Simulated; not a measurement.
# Mo2Ta2N2, a composed functional: a self-consistent calculation at fixed positions

Program: an electronic-structure code (development build), plane waves with its own PAW datasets. The cell is strained, with displaced atoms. It was generated, and needn't be a real material.

## Input

Lengths are in Å, energies in eV and positions fractional. Keys for the starting density, mixing and convergence are left out.

```yaml
crystal:
  lattice:
    - [3.032394, -0.126674, 0.015665]
    - [-0.126674, 3.227336, 0.012524]
    - [0.039657, 0.031706, 7.491894]
  atoms:
    - { symbol: Mo, position: [0.988727, 0.476604, 0.895018] }
    - { symbol: Mo, position: [0.47612, 0.000667, 0.096517] }
    - { symbol: Ta, position: [0.009131, 0.516294, 0.335487] }
    - { symbol: Ta, position: [0.51488, 0.975708, 0.661537] }
    - { symbol: "N", position: [0.011847, 0.538521, 0.605921] }
    - { symbol: "N", position: [0.52819, 0.992918, 0.379392] }
kpoints:
  mp_grid: { grid: [4, 4, 2], shift: [0, 0, 0] }
magnetization:
  spin_polarized: false
scf:
  occupations: { method: fermi_dirac }
hamiltonian:
  pseudopotentials: { kind: paw }
  xc: { preset: r2scan0, exx: 0.07 }
basis:
  ecutwfc: 500
```

## Result

The hybrid ran on the mesh above. Its free energy and density were then corrected to a 6×6×3 mesh, by adding the change that an r2SCAN run showed between the two meshes.

- Free energy: -30594.3442 eV per cell, -5099.0574 eV per atom (its zero depends on the PAW datasets)
- Valence electrons: 64
- k-points at the start of the run: 20
- Spin: not polarised

Electrons near each atom are the smooth valence density's integral over a sphere (radii in Å: Mo 1.40, Ta 1.40, N 1.02). The spheres may overlap, only waves up to 11 Å⁻¹ are summed, and the values aren't ionic charges.

| Atom | Electrons |
|---|---|
| Mo 1 | 13.03 |
| Mo 2 | 13.04 |
| Ta 3 | 11.63 |
| Ta 4 | 11.60 |
| N 5 | 5.22 |
| N 6 | 5.18 |

Long-wave Fourier components of the smooth valence density, as its integral over the cell times exp(-iG·r), in electrons:

| h k l | d, Å | Re | Im |
|---|---|---|---|
| 0 0 1 | 7.491 | 1.42 | 0.10 |
| 0 0 2 | 3.746 | -0.73 | 0.27 |
| 0 1 0 | 3.219 | 0.14 | 1.63 |
| 1 0 0 | 3.025 | 0.14 | -0.02 |
| 0 1 1 | 2.967 | 0.35 | -4.84 |
| 0 1 -1 | 2.948 | 0.36 | -0.26 |
| 1 0 1 | 2.816 | -1.49 | 1.39 |
| 1 0 -1 | 2.794 | 0.85 | -3.07 |
| 0 0 3 | 2.497 | 8.96 | 0.36 |
| 0 1 2 | 2.452 | 1.93 | -15.3 |
| 0 1 -2 | 2.431 | -1.32 | 13.8 |
| 1 0 2 | 2.366 | -1.48 | 13.5 |
| 1 0 -2 | 2.341 | 1.03 | -13.8 |
| 1 -1 0 | 2.299 | -24.9 | 0.62 |

This state isn't known to be the ground state.
